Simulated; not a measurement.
# BePd, a composed functional: a self-consistent calculation at fixed positions

Program: an electronic-structure code (development build), plane waves with its own PAW datasets. The cell is strained, with displaced atoms. It was generated, and needn't be a real material.

## Input

Lengths are in Å, energies in eV and positions fractional. Keys for the starting density, mixing and convergence are left out.

```yaml
crystal:
  lattice:
    - [2.813193, -0.027269, -0.012349]
    - [-0.027269, 2.806647, 0.002329]
    - [-0.012349, 0.002329, 2.782361]
  atoms:
    - { symbol: Be, position: [0.994475, 0.028374, 0.022498] }
    - { symbol: Pd, position: [0.524634, 0.452856, 0.434758], spin: 1.0 }
kpoints:
  mp_grid: { grid: [4, 4, 4], shift: [0, 0, 0] }
magnetization:
  spin_polarized: true
scf:
  occupations: { method: fermi_dirac, width: 0.0452 }
hamiltonian:
  pseudopotentials: { kind: paw }
  xc:
    exchange: hjs_pbesol
    correlation: pbesol
    exx: { coeff: 0.316, omega: 0.246 }
basis:
  ecutwfc: 420
```

## Result

The hybrid ran on the mesh above. Its free energy and density were then corrected to a 6×6×6 mesh, by adding the change that a PBEsol run showed between the two meshes.

- Free energy: -7025.1172 eV per cell, -3512.5586 eV per atom (its zero depends on the PAW datasets)
- Valence electrons: 20
- k-points at the start of the run: 36
- Spin: collinear
- Total spin moment of the cell: about 0.2 μB

Electrons near each atom are the smooth valence density's integral over a sphere (radii in Å: Be 1.31, Pd 1.40). The spheres may overlap, only waves up to 11 Å⁻¹ are summed, and the values aren't ionic charges. The spin moments are the program's own, from other spheres that don't overlap.

| Atom | Electrons | Spin moment, μB |
|---|---|---|
| Be 1 | 2.39 | 0.02 |
| Pd 2 | 17.72 | 0.13 |

Long-wave Fourier components of the smooth valence density, as its integral over the cell times exp(-iG·r), in electrons:

| h k l | d, Å | Re | Im |
|---|---|---|---|
| 1 0 0 | 2.813 | -10.5 | 1.74 |
| 0 1 0 | 2.806 | -10.1 | -3.35 |
| 0 0 1 | 2.782 | -9.59 | -4.48 |
| 1 -1 0 | 2.006 | 6.66 | -3.19 |
| 1 0 -1 | 1.987 | 6.17 | -3.87 |
| 0 1 1 | 1.977 | 5.49 | 4.65 |
| 0 1 -1 | 1.974 | 7.19 | -0.82 |
| 1 0 1 | 1.969 | 6.97 | 1.80 |
| 1 1 0 | 1.968 | 7.10 | 1.00 |
| 1 -1 -1 | 1.633 | -3.42 | 3.88 |
| 1 -1 1 | 1.622 | -5.10 | 0.20 |
| 1 1 -1 | 1.610 | -4.86 | 1.32 |
| 1 1 1 | 1.603 | -4.26 | -2.56 |
| 2 0 0 | 1.406 | 3.29 | -1.07 |

This state isn't known to be the ground state.
